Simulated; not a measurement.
# PbBCa3, PBE: a self-consistent calculation at fixed positions

Program: an electronic-structure code (development build), plane waves with its own PAW datasets. The cell is a known structure type with other elements put in, then strained and with its atoms displaced. It was generated, and needn't be a real material.

## Input

Lengths are in Å, energies in eV and positions fractional. Keys for the starting density, mixing and convergence are left out.

```yaml
crystal:
  lattice:
    - [4.984106, 0.015219, -0.042915]
    - [0.015219, 5.086511, 0.002386]
    - [-0.042915, 0.002386, 4.99951]
  atoms:
    - { symbol: Pb, position: [0.981356, 0.018622, 0.00145] }
    - { symbol: B, position: [0.500873, 0.50441, 0.500444] }
    - { symbol: Ca, position: [0.999311, 0.498366, 0.50254] }
    - { symbol: Ca, position: [0.509339, 0.99384, 0.49531] }
    - { symbol: Ca, position: [0.510941, 0.495218, 0.003422] }
kpoints:
  mp_grid: { grid: [4, 4, 4], shift: [0.0, 0.5, 0.5] }
magnetization:
  spin_polarized: false
scf:
  occupations: { method: fermi_dirac }
  lower_state_search: "off"
hamiltonian:
  pseudopotentials: { kind: paw }
  xc: pbe
basis:
  ecutwfc: 420
```

## Result

- Free energy: -17512.5629 eV per cell, -3502.5126 eV per atom (its zero depends on the PAW datasets)
- Energy extrapolated to zero smearing: -17512.4472 eV per cell
- Valence electrons: 47
- k-points at the start of the run: 32
- Spin: not polarised

Electrons near each atom are the smooth valence density's integral over a sphere (radii in Å: Pb 1.40, B 1.15, Ca 1.40). The spheres may overlap, only waves up to 11 Å⁻¹ are summed, and the values aren't ionic charges.

| Atom | Electrons |
|---|---|
| Pb 1 | 12.09 |
| B 2 | 2.61 |
| Ca 3 | 8.57 |
| Ca 4 | 8.54 |
| Ca 5 | 8.57 |

Long-wave Fourier components of the smooth valence density, as its integral over the cell times exp(-iG·r), in electrons:

| h k l | d, Å | Re | Im |
|---|---|---|---|
| 0 1 0 | 5.086 | 0.70 | -1.24 |
| 0 0 1 | 4.999 | 0.77 | -0.37 |
| 1 0 0 | 4.984 | 0.73 | 2.32 |
| 1 1 0 | 3.571 | 4.34 | -0.28 |
| 0 1 1 | 3.567 | 4.28 | -1.69 |
| 0 1 -1 | 3.563 | 4.28 | -1.22 |
| 1 0 -1 | 3.560 | 4.24 | 0.71 |
| 1 -1 0 | 3.549 | 4.07 | 2.11 |
| 1 0 1 | 3.499 | 4.20 | 1.37 |
| 1 1 -1 | 2.922 | 22.4 | -0.08 |
| 1 -1 -1 | 2.912 | 22.0 | 0.64 |
| 1 1 1 | 2.890 | 22.1 | -0.29 |
| 1 -1 1 | 2.876 | 21.8 | 0.42 |
| 0 2 0 | 2.543 | 21.3 | -0.72 |

This state isn't known to be the ground state.
